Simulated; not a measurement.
# ZnNiCu2, r2SCAN: a self-consistent calculation at fixed positions

Program: an electronic-structure code (development build), plane waves with its own PAW datasets. The cell is a slab in vacuum. It was generated, and needn't be a real material.

## Input

Lengths are in Å, energies in eV and positions fractional. Keys for the starting density, mixing and convergence are left out.

```yaml
crystal:
  lattice:
    - [3.599568, 0.0, 0.0]
    - [-0.041631, -3.602517, 0.0]
    - [0.0, 0.0, 13.955512]
  atoms:
    - { symbol: Zn, position: [0.492146, 0.001275, 0.06143] }
    - { symbol: Ni, position: [0.002025, 0.985582, 0.192709] }
    - { symbol: Cu, position: [0.003107, 0.498255, 0.063796] }
    - { symbol: Cu, position: [0.469417, 0.485274, 0.201012] }
kpoints:
  mp_grid: { grid: [5, 5, 1], shift: [0.5, 0.5, 0.0] }
magnetization:
  spin_polarized: false
scf:
  occupations: { method: fermi_dirac, width: 0.0359 }
  lower_state_search: "off"
hamiltonian:
  pseudopotentials: { kind: paw }
  xc: r2scan
basis:
  ecutwfc: 500
```

## Result

- Free energy: -22430.6291 eV per cell, -5607.6573 eV per atom (its zero depends on the PAW datasets)
- Energy extrapolated to zero smearing: -22430.6271 eV per cell
- Valence electrons: 68
- k-points at the start of the run: 13
- Spin: not polarised

Electrons near each atom are the smooth valence density's integral over a sphere (radii in Å: Zn 1.40, Ni 1.38, Cu 1.40). The spheres may overlap, only waves up to 11 Å⁻¹ are summed, and the values aren't ionic charges.

| Atom | Electrons |
|---|---|
| Zn 1 | 11.31 |
| Ni 2 | 17.49 |
| Cu 3 | 18.52 |
| Cu 4 | 18.45 |

Long-wave Fourier components of the smooth valence density, as its integral over the cell times exp(-iG·r), in electrons:

| h k l | d, Å | Re | Im |
|---|---|---|---|
| 0 0 1 | 13.956 | 40.0 | -46.2 |
| 0 0 2 | 6.978 | -7.02 | -42.2 |
| 0 0 3 | 4.652 | -17.4 | -7.44 |
| 0 1 0 | 3.603 | -7.37 | -0.36 |
| 1 0 0 | 3.599 | 5.82 | -3.96 |
| 0 0 4 | 3.489 | 6.57 | 4.50 |
| 0 1 1 | 3.488 | -5.61 | 3.58 |
| 0 1 -1 | 3.488 | -5.16 | -3.97 |
| 1 0 1 | 3.485 | 3.09 | -3.43 |
| 1 0 -1 | 3.485 | 9.68 | 0.09 |
| 0 1 2 | 3.201 | -2.59 | 4.09 |
| 0 1 -2 | 3.201 | -2.33 | -4.06 |
| 1 0 2 | 3.199 | 3.34 | -3.51 |
| 1 0 -2 | 3.199 | 7.95 | 7.44 |

This state isn't known to be the ground state.
